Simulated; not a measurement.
# Pd3Tl3Nd3, PBE: a self-consistent calculation at fixed positions

Program: an electronic-structure code (development build), plane waves with its own PAW datasets. The cell is strained, with displaced atoms. It was generated, and needn't be a real material.

## Input

Lengths are in Å, energies in eV and positions fractional. Keys for the starting density, mixing and convergence are left out.

```yaml
crystal:
  lattice:
    - [3.646948, 6.776223, 0.08447]
    - [-4.140483, 7.061166, 0.129326]
    - [-0.022411, 0.06167, 3.876646]
  atoms:
    - { symbol: Pd, position: [0.976721, 0.003005, 0.501284] }
    - { symbol: Tl, position: [0.23804, 0.757771, 0.000896] }
    - { symbol: Tl, position: [0.75693, 0.002776, 0.020868] }
    - { symbol: Tl, position: [0.004617, 0.236179, 0.012748] }
    - { symbol: Nd, position: [0.554357, 0.422868, 0.512221] }
    - { symbol: Nd, position: [0.41833, 0.99133, 0.483525] }
    - { symbol: Nd, position: [0.995641, 0.596247, 0.516822] }
    - { symbol: Pd, position: [0.323526, 0.32258, 0.999937] }
    - { symbol: Pd, position: [0.67326, 0.662746, 0.027916] }
kpoints:
  mp_grid: { grid: [3, 3, 5], shift: [0.0, 0.0, 0.0] }
magnetization:
  spin_polarized: false
scf:
  occupations: { method: fermi_dirac }
  lower_state_search: "off"
hamiltonian:
  pseudopotentials: { kind: paw }
  xc: pbe
basis:
  ecutwfc: 420
```

## Result

- Free energy: -77243.9620 eV per cell, -8582.6624 eV per atom (its zero depends on the PAW datasets)
- Energy extrapolated to zero smearing: -77243.0273 eV per cell
- Valence electrons: 135
- k-points at the start of the run: 23
- Spin: not polarised

Electrons near each atom are the smooth valence density's integral over a sphere (radii in Å: Pd 1.40, Tl 1.40, Nd 1.40). The spheres may overlap, only waves up to 11 Å⁻¹ are summed, and the values aren't ionic charges.

| Atom | Electrons |
|---|---|
| Pd 1 | 17.51 |
| Tl 2 | 11.46 |
| Tl 3 | 11.53 |
| Tl 4 | 11.41 |
| Nd 5 | 11.53 |
| Nd 6 | 11.53 |
| Nd 7 | 11.55 |
| Pd 8 | 17.32 |
| Pd 9 | 17.28 |

Long-wave Fourier components of the smooth valence density, as its integral over the cell times exp(-iG·r), in electrons:

| h k l | d, Å | Re | Im |
|---|---|---|---|
| 0 1 0 | 6.991 | 5.15 | 0.66 |
| 1 1 0 | 6.903 | 2.37 | 3.14 |
| 1 0 0 | 6.574 | 4.37 | 0.43 |
| 1 2 0 | 4.091 | 22.9 | 2.45 |
| 1 -1 0 | 3.886 | 24.9 | 2.48 |
| 0 0 1 | 3.875 | 14.1 | -3.52 |
| 2 1 0 | 3.841 | 21.3 | 2.67 |
| 0 2 0 | 3.495 | 6.04 | -2.71 |
| 2 2 0 | 3.451 | 8.84 | 4.76 |
| 0 1 1 | 3.425 | -9.69 | -3.54 |
| 1 1 1 | 3.424 | -15.6 | -1.58 |
| 0 1 -1 | 3.355 | -12.0 | 0.02 |
| 1 0 1 | 3.347 | -7.04 | -0.08 |
| 1 1 -1 | 3.336 | -10.5 | -4.85 |

This state isn't known to be the ground state.
